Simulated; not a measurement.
# S4Cs2Fe2, PBE +U: a self-consistent calculation at fixed positions

Program: an electronic-structure code (development build), plane waves with its own PAW datasets. The cell matches entry 1534325 of the Crystallography Open Database, at 0.975 times its volume per atom.

## Input

Lengths are in Å, energies in eV and positions fractional. Keys for the starting density, mixing and convergence are left out.

```yaml
crystal:
  lattice:
    - [0.0, 0.0, 5.374329]
    - [7.069919, 0.0, 0.0]
    - [3.53496, 5.909778, -2.687164]
  atoms:
    - { symbol: S, position: [0.0, 0.244, 0.0] }
    - { symbol: S, position: [0.0, 0.756, 0.0] }
    - { symbol: Cs, position: [0.329, 0.671, 0.658] }
    - { symbol: Cs, position: [0.671, 0.329, 0.342] }
    - { symbol: Fe, position: [0.242, 0.0, 0.0] }
    - { symbol: Fe, position: [0.758, 0.0, 0.0] }
    - { symbol: S, position: [0.651, 0.849, 0.302] }
    - { symbol: S, position: [0.349, 0.151, 0.698] }
kpoints:
  mp_grid: { grid: [4, 3, 3], shift: [0.5, 0.0, 0.0] }
magnetization:
  spin_polarized: false
scf:
  occupations: { method: fermi_dirac, width: 0.1451 }
  lower_state_search: "off"
hamiltonian:
  pseudopotentials: { kind: paw }
  xc: pbe
  hubbard:
    projectors: all-electron-ortho-atomic
    sites: [{ species: Fe, l: d, u_eff: 4.65 }]
basis:
  ecutwfc: 420
```

## Result

- Free energy: -23907.9555 eV per cell, -2988.4944 eV per atom (its zero depends on the PAW datasets)
- Energy extrapolated to zero smearing: -23907.8053 eV per cell
- Valence electrons: 74
- k-points at the start of the run: 12
- Spin: not polarised

Electrons near each atom are the smooth valence density's integral over a sphere (radii in Å: S 1.32, Cs 1.40, Fe 1.40). The spheres may overlap, only waves up to 11 Å⁻¹ are summed, and the values aren't ionic charges.

| Atom | Electrons |
|---|---|
| S 1 | 5.41 |
| S 2 | 5.41 |
| Cs 3 | 6.69 |
| Cs 4 | 6.69 |
| Fe 5 | 16.14 |
| Fe 6 | 16.14 |
| S 7 | 5.36 |
| S 8 | 5.36 |

Eigenvalues of the Hubbard occupation matrices (for one spin):

- Fe 5 3d: 0.30 0.59 0.61 0.94 0.97
- Fe 6 3d: 0.30 0.59 0.61 0.94 0.97

Long-wave Fourier components of the smooth valence density, as its integral over the cell times exp(-iG·r), in electrons:

| h k l | d, Å | Re | Im |
|---|---|---|---|
| 0 1 0 | 6.067 | 29.0 | 0.00 |
| 0 1 1 | 6.067 | 29.0 | 0.00 |
| 0 0 1 | 5.910 | 28.4 | 0.00 |
| 1 0 0 | 4.892 | -0.34 | 0.00 |
| 1 0 -1 | 4.892 | -0.34 | 0.00 |
| 1 1 0 | 4.279 | 3.49 | 0.00 |
| 1 -1 -1 | 4.279 | 3.49 | 0.00 |
| 0 2 1 | 3.535 | 32.5 | 0.00 |
| 1 1 -1 | 3.466 | -0.62 | 0.00 |
| 1 -1 0 | 3.466 | -0.62 | 0.00 |
| 1 1 1 | 3.466 | -0.62 | 0.00 |
| 1 -1 -2 | 3.466 | -0.62 | 0.00 |
| 0 1 2 | 3.442 | 26.2 | 0.00 |
| 0 1 -1 | 3.442 | 26.2 | 0.00 |

This state isn't known to be the ground state.
